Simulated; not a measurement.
# Ni4La4Mg2, r2SCAN: a self-consistent calculation at fixed positions

Program: an electronic-structure code (development build), plane waves with its own PAW datasets. The cell is a known structure type with other elements put in, then strained and with its atoms displaced. It was generated, and needn't be a real material.

## Input

Lengths are in Å, energies in eV and positions fractional. Keys for the starting density, mixing and convergence are left out.

```yaml
crystal:
  lattice:
    - [7.753257, 0.057363, -0.019497]
    - [0.057363, 7.523713, 0.045389]
    - [-0.009755, 0.02271, 3.898717]
  atoms:
    - { symbol: Ni, position: [0.393966, 0.881178, 0.969292] }
    - { symbol: Ni, position: [0.136159, 0.388034, 0.047473] }
    - { symbol: Ni, position: [0.636775, 0.109022, 0.976558] }
    - { symbol: Ni, position: [0.903758, 0.594901, 0.057587] }
    - { symbol: La, position: [0.158553, 0.659627, 0.541587] }
    - { symbol: La, position: [0.355458, 0.185599, 0.475442] }
    - { symbol: La, position: [0.846933, 0.313714, 0.511178] }
    - { symbol: La, position: [0.665327, 0.845903, 0.454581] }
    - { symbol: Mg, position: [0.990865, 0.999383, 0.964029] }
    - { symbol: Mg, position: [0.521241, 0.527468, 0.990809] }
kpoints:
  mp_grid: { grid: [3, 3, 5], shift: [0.0, 0.0, 0.5] }
magnetization:
  spin_polarized: false
scf:
  occupations: { method: methfessel_paxton, width: 0.0695 }
  lower_state_search: "off"
hamiltonian:
  pseudopotentials: { kind: paw }
  xc: r2scan
basis:
  ecutwfc: 500
```

## Result

- Free energy: -52294.5154 eV per cell, -5229.4515 eV per atom (its zero depends on the PAW datasets)
- Energy extrapolated to zero smearing: -52294.5165 eV per cell
- Valence electrons: 136
- k-points at the start of the run: 23
- Spin: not polarised

Electrons near each atom are the smooth valence density's integral over a sphere (radii in Å: Ni 1.38, La 1.40, Mg 1.40). The spheres may overlap, only waves up to 11 Å⁻¹ are summed, and the values aren't ionic charges.

| Atom | Electrons |
|---|---|
| Ni 1 | 17.59 |
| Ni 2 | 17.70 |
| Ni 3 | 17.72 |
| Ni 4 | 17.68 |
| La 5 | 8.30 |
| La 6 | 8.26 |
| La 7 | 8.29 |
| La 8 | 8.32 |
| Mg 9 | 8.94 |
| Mg 10 | 8.91 |

Long-wave Fourier components of the smooth valence density, as the integral over the cell of the density times exp(-iG·r), in electrons:

| h k l | d, Å | Re | Im |
|---|---|---|---|
| 1 0 0 | 7.753 | 0.68 | 1.48 |
| 0 1 0 | 7.523 | -0.96 | -0.61 |
| 1 1 0 | 5.440 | -26.6 | 3.49 |
| 1 -1 0 | 5.359 | -29.5 | 7.92 |
| 0 0 1 | 3.898 | 51.8 | -3.13 |
| 2 0 0 | 3.876 | 11.5 | -1.57 |
| 0 2 0 | 3.761 | 15.3 | -1.37 |
| 1 0 -1 | 3.490 | -1.52 | 7.81 |
| 0 1 1 | 3.478 | -1.24 | 12.3 |
| 1 0 1 | 3.476 | 0.59 | -6.88 |
| 2 1 0 | 3.467 | -20.8 | 10.0 |
| 0 1 -1 | 3.445 | 0.37 | -8.99 |
| 2 -1 0 | 3.425 | 17.7 | -6.35 |
| 1 2 0 | 3.404 | 28.7 | 2.45 |

This state isn't known to be the ground state. Spin polarisation was switched off, and a magnetic state may lie much lower.
